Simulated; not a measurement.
# Ir6Pb2B8, a composed functional: a self-consistent calculation at fixed positions

Program: an electronic-structure code (development build), plane waves with its own PAW datasets. The cell is a known structure type with other elements put in, then strained and with its atoms displaced. It was generated, and needn't be a real material.

## Input

Lengths are in Å, energies in eV and positions fractional. Keys for the starting density, mixing and convergence are left out.

```yaml
crystal:
  lattice:
    - [7.924892, -0.06082, 0.016259]
    - [-4.015118, 6.979941, 0.027926]
    - [0.007511, 0.019233, 3.680729]
  atoms:
    - { symbol: Ir, position: [0.066255, 0.316245, 0.244386] }
    - { symbol: Ir, position: [0.732533, 0.069274, 0.784842] }
    - { symbol: Ir, position: [0.666795, 0.740023, 0.246045] }
    - { symbol: Ir, position: [0.906499, 0.655687, 0.751089] }
    - { symbol: Ir, position: [0.246486, 0.927955, 0.246415] }
    - { symbol: Ir, position: [0.33094, 0.256418, 0.735541] }
    - { symbol: Pb, position: [0.335895, 0.669995, 0.718938] }
    - { symbol: Pb, position: [0.650428, 0.318036, 0.245187] }
    - { symbol: B, position: [0.994259, 0.983428, 0.994417] }
    - { symbol: B, position: [0.995766, 0.997571, 0.471371] }
    - { symbol: B, position: [0.382176, 0.418482, 0.258954] }
    - { symbol: B, position: [0.952076, 0.392018, 0.730994] }
    - { symbol: B, position: [0.567796, 0.95466, 0.271509] }
    - { symbol: B, position: [0.590645, 0.545965, 0.757853] }
    - { symbol: B, position: [0.045208, 0.612481, 0.263806] }
    - { symbol: B, position: [0.412385, 0.035589, 0.759861] }
kpoints:
  mp_grid: { grid: [3, 3, 5], shift: [0.5, 0.0, 0.0] }
magnetization:
  spin_polarized: false
scf:
  occupations: { method: fermi_dirac }
  lower_state_search: "off"
hamiltonian:
  pseudopotentials: { kind: paw }
  xc: { exchange: { pbe: 0.87, rpbe: 0.13 }, correlation: lda }
basis:
  ecutwfc: 420
```

## Result

- Free energy: -97444.8856 eV per cell, -6090.3053 eV per atom (its zero depends on the PAW datasets)
- Energy extrapolated to zero smearing: -97444.8031 eV per cell
- Valence electrons: 154
- k-points at the start of the run: 23
- Spin: not polarised

Electrons near each atom are the smooth valence density's integral over a sphere (radii in Å: Ir 1.40, Pb 1.40, B 1.15). The spheres may overlap, only waves up to 11 Å⁻¹ are summed, and the values aren't ionic charges.

| Atom | Electrons |
|---|---|
| Ir 1 | 16.07 |
| Ir 2 | 16.14 |
| Ir 3 | 16.09 |
| Ir 4 | 16.12 |
| Ir 5 | 16.19 |
| Ir 6 | 16.29 |
| Pb 7 | 12.15 |
| Pb 8 | 12.17 |
| B 9 | 2.81 |
| B 10 | 2.80 |
| B 11 | 2.95 |
| B 12 | 2.78 |
| B 13 | 2.91 |
| B 14 | 2.91 |
| B 15 | 2.78 |
| B 16 | 2.95 |

Long-wave Fourier components of the smooth valence density, as its integral over the cell times exp(-iG·r), in electrons:

| h k l | d, Å | Re | Im |
|---|---|---|---|
| 0 1 0 | 6.949 | 1.77 | -1.50 |
| 1 -1 0 | 6.929 | 2.31 | -1.49 |
| 1 0 0 | 6.839 | -1.67 | 1.11 |
| 1 -2 0 | 4.026 | -12.9 | 0.48 |
| 1 1 0 | 3.973 | -13.3 | -1.38 |
| 2 -1 0 | 3.962 | -12.0 | -0.91 |
| 0 0 1 | 3.681 | 0.63 | -0.72 |
| 0 2 0 | 3.474 | -21.2 | -2.03 |
| 2 -2 0 | 3.465 | -21.4 | -1.71 |
| 2 0 0 | 3.420 | -19.7 | -1.03 |
| 0 1 1 | 3.267 | 2.08 | -3.76 |
| 1 0 1 | 3.253 | 0.16 | 2.75 |
| 1 -1 -1 | 3.253 | -1.13 | 2.02 |
| 1 -1 1 | 3.248 | -0.73 | -0.61 |

This state isn't known to be the ground state.
